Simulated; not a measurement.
# Ru4As8, a composed functional: a self-consistent calculation at fixed positions

Program: an electronic-structure code (development build), plane waves with its own PAW datasets. The cell is a slab in vacuum. It was generated, and needn't be a real material.

## Input

Lengths are in Å, energies in eV and positions fractional. Keys for the starting density, mixing and convergence are left out.

```yaml
crystal:
  lattice:
    - [5.319178, 0.0, 0.0]
    - [-0.067364, -2.936768, 0.0]
    - [0.0, 0.0, 27.58583608]
  atoms:
    - { symbol: Ru, position: [0.986955, 0.987368, 0.45048693] }
    - { symbol: Ru, position: [0.973018, 0.007022, 0.66231554] }
    - { symbol: Ru, position: [0.455232, 0.46367, 0.33366469] }
    - { symbol: Ru, position: [0.481043, 0.427061, 0.54796569] }
    - { symbol: As, position: [0.188505, 0.012299, 0.30812914] }
    - { symbol: As, position: [0.095391, 0.9685, 0.52598612] }
    - { symbol: As, position: [0.83639, 0.999559, 0.36136145] }
    - { symbol: As, position: [0.80465, 0.968402, 0.58500639] }
    - { symbol: As, position: [0.651018, 0.515423, 0.47779323] }
    - { symbol: As, position: [0.60488, 0.445283, 0.69187086] }
    - { symbol: As, position: [0.337071, 0.452333, 0.42413038] }
    - { symbol: As, position: [0.318449, 0.470047, 0.63338173] }
kpoints:
  mp_grid: { grid: [4, 6, 1], shift: [0.5, 0.5, 0.0] }
magnetization:
  spin_polarized: false
scf:
  occupations: { method: cold, width: 0.0378 }
  lower_state_search: "off"
hamiltonian:
  pseudopotentials: { kind: paw }
  xc:
    exchange: { pbe: { weight: 1.0, kappa: 1.202, mu: 0.2796 } }
    correlation: pbe
efield:
  axis: 3
  dipole_correction: true
  amplitude: -0.038
basis:
  ecutwfc: 420
```

## Result

- Free energy: -62835.0795 eV per cell, -5236.2566 eV per atom (its zero depends on the PAW datasets)
- Energy extrapolated to zero smearing: -62835.0798 eV per cell
- Valence electrons: 184
- k-points at the start of the run: 12
- Spin: not polarised

Electrons near each atom are the smooth valence density's integral over a sphere (radii in Å: Ru 1.40, As 1.40). The spheres may overlap, only waves up to 11 Å⁻¹ are summed, and the values aren't ionic charges.

| Atom | Electrons |
|---|---|
| Ru 1 | 15.76 |
| Ru 2 | 15.35 |
| Ru 3 | 15.73 |
| Ru 4 | 15.67 |
| As 5 | 14.94 |
| As 6 | 14.72 |
| As 7 | 14.16 |
| As 8 | 14.57 |
| As 9 | 14.91 |
| As 10 | 14.23 |
| As 11 | 14.40 |
| As 12 | 14.49 |

Long-wave Fourier components of the smooth valence density, as its integral over the cell times exp(-iG·r), in electrons:

| h k l | d, Å | Re | Im |
|---|---|---|---|
| 0 0 1 | 27.586 | -132 | 0.42 |
| 0 0 2 | 13.793 | 28.3 | -1.80 |
| 0 0 3 | 9.195 | 33.8 | 3.09 |
| 0 0 4 | 6.896 | -18.7 | -2.08 |
| 0 0 5 | 5.517 | -24.9 | -1.76 |
| 1 0 0 | 5.318 | -2.96 | -2.40 |
| 1 0 1 | 5.222 | -14.4 | -1.36 |
| 1 0 -1 | 5.222 | 14.3 | 0.35 |
| 1 0 2 | 4.962 | 13.4 | 4.96 |
| 1 0 -2 | 4.962 | -3.95 | 5.71 |
| 1 0 3 | 4.603 | 3.73 | -6.03 |
| 1 0 -3 | 4.603 | -11.9 | -5.37 |
| 0 0 6 | 4.598 | 33.9 | 5.89 |
| 1 0 4 | 4.211 | -11.0 | 7.93 |

This state isn't known to be the ground state.
